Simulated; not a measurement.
# Cu2Rh4S8, PBE: a self-consistent calculation at fixed positions

Program: an electronic-structure code (development build), plane waves with its own PAW datasets. The cell is strained, with displaced atoms. It was generated, and needn't be a real material.

## Input

Lengths are in Å, energies in eV and positions fractional. Keys for the starting density, mixing and convergence are left out.

```yaml
crystal:
  lattice:
    - [0.055439, 4.752588, 4.910279]
    - [5.151293, -0.05357, 5.019288]
    - [5.060269, 4.770572, 0.037455]
  atoms:
    - { symbol: Cu, position: [0.000775, 0.003292, 0.003642] }
    - { symbol: Cu, position: [0.252779, 0.243459, 0.246034] }
    - { symbol: Rh, position: [0.62068, 0.626689, 0.626286] }
    - { symbol: Rh, position: [0.126017, 0.629734, 0.62019] }
    - { symbol: Rh, position: [0.62282, 0.632736, 0.128981] }
    - { symbol: Rh, position: [0.621448, 0.125442, 0.620454] }
    - { symbol: S, position: [0.38108, 0.382397, 0.377425] }
    - { symbol: S, position: [0.395367, 0.863291, 0.870289] }
    - { symbol: S, position: [0.381911, 0.392434, 0.849473] }
    - { symbol: S, position: [0.86229, 0.401715, 0.86274] }
    - { symbol: S, position: [0.859448, 0.379762, 0.387605] }
    - { symbol: S, position: [0.863014, 0.855886, 0.878727] }
    - { symbol: S, position: [0.387383, 0.846199, 0.380552] }
    - { symbol: S, position: [0.871091, 0.857782, 0.398516] }
kpoints:
  mp_grid: { grid: [3, 3, 3], shift: [0.0, 0.0, 0.5] }
magnetization:
  spin_polarized: false
scf:
  occupations: { method: fermi_dirac, width: 0.0171 }
  lower_state_search: "off"
hamiltonian:
  pseudopotentials: { kind: paw }
  xc: pbe
basis:
  ecutwfc: 420
```

## Result

- Free energy: -46084.1559 eV per cell, -3291.7254 eV per atom (its zero depends on the PAW datasets)
- Energy extrapolated to zero smearing: -46084.1483 eV per cell
- Valence electrons: 154
- k-points at the start of the run: 14
- Spin: not polarised

Electrons near each atom are the smooth valence density's integral over a sphere (radii in Å: Cu 1.40, Rh 1.40, S 1.32). The spheres may overlap, only waves up to 11 Å⁻¹ are summed, and the values aren't ionic charges.

| Atom | Electrons |
|---|---|
| Cu 1 | 18.79 |
| Cu 2 | 18.84 |
| Rh 3 | 16.57 |
| Rh 4 | 16.50 |
| Rh 5 | 16.52 |
| Rh 6 | 16.35 |
| S 7 | 5.43 |
| S 8 | 5.47 |
| S 9 | 5.48 |
| S 10 | 5.44 |
| S 11 | 5.44 |
| S 12 | 5.45 |
| S 13 | 5.53 |
| S 14 | 5.50 |

Long-wave Fourier components of the smooth valence density, as its integral over the cell times exp(-iG·r), in electrons:

| h k l | d, Å | Re | Im |
|---|---|---|---|
| 0 1 0 | 5.792 | -4.68 | 6.75 |
| 1 1 1 | 5.707 | -5.78 | -5.33 |
| 0 0 1 | 5.657 | -5.48 | 3.94 |
| 1 0 0 | 5.627 | -6.25 | 4.45 |
| 0 1 1 | 5.076 | 0.61 | -1.89 |
| 1 1 0 | 4.944 | -0.29 | -0.96 |
| 1 0 1 | 4.788 | 0.25 | -0.60 |
| 1 2 1 | 3.595 | 31.3 | -2.69 |
| 1 -1 0 | 3.495 | 31.1 | 0.05 |
| 1 0 -1 | 3.491 | 31.0 | 0.10 |
| 1 1 2 | 3.471 | 30.8 | 2.17 |
| 0 1 -1 | 3.465 | 31.1 | 0.99 |
| 2 1 1 | 3.415 | 30.7 | -0.36 |
| 0 2 1 | 3.072 | 28.0 | 29.9 |

This state isn't known to be the ground state.
